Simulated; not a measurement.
# Cu2ZnSnS4, LDA with spin-orbit coupling: a self-consistent calculation at fixed positions

Program: an electronic-structure code (development build), plane waves with its own PAW datasets. The cell matches entry 4328658 of the Crystallography Open Database, at 1.050 times its volume per atom.

## Input

Lengths are in Å, energies in eV and positions fractional. Keys for the starting density, mixing and convergence are left out.

```yaml
crystal:
  lattice:
    - [0.0, 5.522599, 0.0]
    - [5.522599, 0.0, 0.0]
    - [2.761299, 2.761299, -5.513046]
  atoms:
    - { symbol: Cu, position: [0.0, 0.0, 0.0] }
    - { symbol: Cu, position: [0.75, 0.25, 0.5] }
    - { symbol: Zn, position: [0.25, 0.75, 0.5] }
    - { symbol: Sn, position: [0.5, 0.5, 0.0] }
    - { symbol: S, position: [0.37161, 0.88441, 0.74358] }
    - { symbol: S, position: [0.11559, 0.11519, 0.25642] }
    - { symbol: S, position: [0.88481, 0.37201, 0.74358] }
    - { symbol: S, position: [0.62799, 0.62839, 0.25642] }
kpoints:
  mp_grid: { grid: [4, 4, 3], shift: [0.5, 0.5, 0.0] }
magnetization:
  noncollinear: true
  spin_orbit: true
scf:
  occupations: { method: fermi_dirac }
hamiltonian:
  pseudopotentials: { kind: paw_fr }
  xc: lda
basis:
  ecutwfc: 420
```

## Result

- Free energy: -25721.5487 eV per cell, -3215.1936 eV per atom (its zero depends on the PAW datasets)
- Energy extrapolated to zero smearing: -25721.5459 eV per cell
- Valence electrons: 88
- k-points at the start of the run: 24
- Spin: spinor wavefunctions, with every site's spin moment under 0.01 μB

Electrons near each atom are the smooth valence density's integral over a sphere (radii in Å: Cu 1.40, Zn 1.40, Sn 1.40, S 1.32). The spheres may overlap, only waves up to 11 Å⁻¹ are summed, and the values aren't ionic charges.

| Atom | Electrons |
|---|---|
| Cu 1 | 18.58 |
| Cu 2 | 18.58 |
| Zn 3 | 11.39 |
| Sn 4 | 12.34 |
| S 5 | 5.36 |
| S 6 | 5.36 |
| S 7 | 5.36 |
| S 8 | 5.36 |

Long-wave Fourier components of the smooth valence density, as its integral over the cell times exp(-iG·r), in electrons:

| h k l | d, Å | Re | Im |
|---|---|---|---|
| 0 0 1 | 5.513 | 0.17 | 0.00 |
| 0 1 0 | 4.938 | 6.56 | -6.78 |
| 1 0 0 | 4.938 | 6.56 | 6.78 |
| 0 1 1 | 4.938 | 6.56 | 6.78 |
| 1 0 1 | 4.938 | 6.56 | -6.78 |
| 1 -1 0 | 3.905 | 0.23 | 0.00 |
| 1 1 1 | 3.905 | 0.23 | 0.00 |
| 1 1 0 | 3.187 | 47.1 | -11.5 |
| 1 -1 1 | 3.187 | 47.1 | -11.5 |
| 1 -1 -1 | 3.187 | 47.1 | 11.5 |
| 1 1 2 | 3.187 | 47.1 | 11.5 |
| 0 1 2 | 3.060 | 6.24 | -6.24 |
| 0 1 -1 | 3.060 | 6.24 | 6.24 |
| 1 0 2 | 3.060 | 6.24 | 6.24 |

This state isn't known to be the ground state.
